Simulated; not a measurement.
# V4Co4Si4, a composed functional: a self-consistent calculation at fixed positions

Program: an electronic-structure code (development build), plane waves with its own PAW datasets. The cell matches entry 8102916 of the Crystallography Open Database, at 1.005 times its volume per atom.

## Input

Lengths are in Å, energies in eV and positions fractional. Keys for the starting density, mixing and convergence are left out.

```yaml
crystal:
  lattice:
    - [5.96403908, 0.0, 0.0]
    - [0.0, 3.60270595, 0.0]
    - [0.0, 0.0, 6.86802136]
  atoms:
    - { symbol: V, position: [0.025, 0.25, 0.82161] }
    - { symbol: V, position: [0.475, 0.75, 0.32161] }
    - { symbol: V, position: [0.525, 0.25, 0.67839] }
    - { symbol: V, position: [0.975, 0.75, 0.17839] }
    - { symbol: Co, position: [0.14461, 0.25, 0.4399] }
    - { symbol: Co, position: [0.35539, 0.75, 0.9399] }
    - { symbol: Co, position: [0.64461, 0.25, 0.0601] }
    - { symbol: Co, position: [0.85539, 0.75, 0.5601] }
    - { symbol: Si, position: [0.2666, 0.25, 0.1243] }
    - { symbol: Si, position: [0.2334, 0.75, 0.6243] }
    - { symbol: Si, position: [0.7666, 0.25, 0.3757] }
    - { symbol: Si, position: [0.7334, 0.75, 0.8757] }
kpoints:
  mp_grid: { grid: [3, 5, 3], shift: [0.0, 0.0, 0.5] }
magnetization:
  spin_polarized: false
scf:
  occupations: { method: gaussian, width: 0.052 }
  lower_state_search: "off"
hamiltonian:
  pseudopotentials: { kind: paw }
  xc: { exchange: slater, correlation: pbe }
basis:
  ecutwfc: 420
```

## Result

- Free energy: -33868.5215 eV per cell, -2822.3768 eV per atom (its zero depends on the PAW datasets)
- Energy extrapolated to zero smearing: -33868.5172 eV per cell
- Valence electrons: 136
- k-points at the start of the run: 12
- Spin: not polarised

Electrons near each atom are the smooth valence density's integral over a sphere (radii in Å: V 1.40, Co 1.39, Si 1.40). The spheres may overlap, only waves up to 11 Å⁻¹ are summed, and the values aren't ionic charges.

| Atom | Electrons |
|---|---|
| V 1 | 12.27 |
| V 2 | 12.27 |
| V 3 | 12.27 |
| V 4 | 12.27 |
| Co 5 | 17.31 |
| Co 6 | 17.31 |
| Co 7 | 17.31 |
| Co 8 | 17.31 |
| Si 9 | 4.11 |
| Si 10 | 4.11 |
| Si 11 | 4.11 |
| Si 12 | 4.11 |

Long-wave Fourier components of the smooth valence density, as its integral over the cell times exp(-iG·r), in electrons:

| h k l | d, Å | Re | Im |
|---|---|---|---|
| 1 0 1 | 4.503 | -16.4 | 0.00 |
| 1 0 -1 | 4.503 | -16.4 | 0.00 |
| 0 0 2 | 3.434 | 16.7 | 0.00 |
| 0 1 1 | 3.190 | 8.44 | 0.00 |
| 0 1 -1 | 3.190 | -8.44 | 0.00 |
| 2 0 0 | 2.982 | 14.9 | 0.00 |
| 1 0 2 | 2.976 | 27.0 | 0.00 |
| 1 0 -2 | 2.976 | -27.0 | 0.00 |
| 1 1 1 | 2.813 | 31.0 | 0.00 |
| 1 1 -1 | 2.813 | 31.0 | 0.00 |
| 1 -1 1 | 2.813 | -31.0 | 0.00 |
| 1 -1 -1 | 2.813 | -31.0 | 0.00 |
| 2 0 1 | 2.735 | -8.08 | 0.00 |
| 2 0 -1 | 2.735 | 8.08 | 0.00 |

This state isn't known to be the ground state.
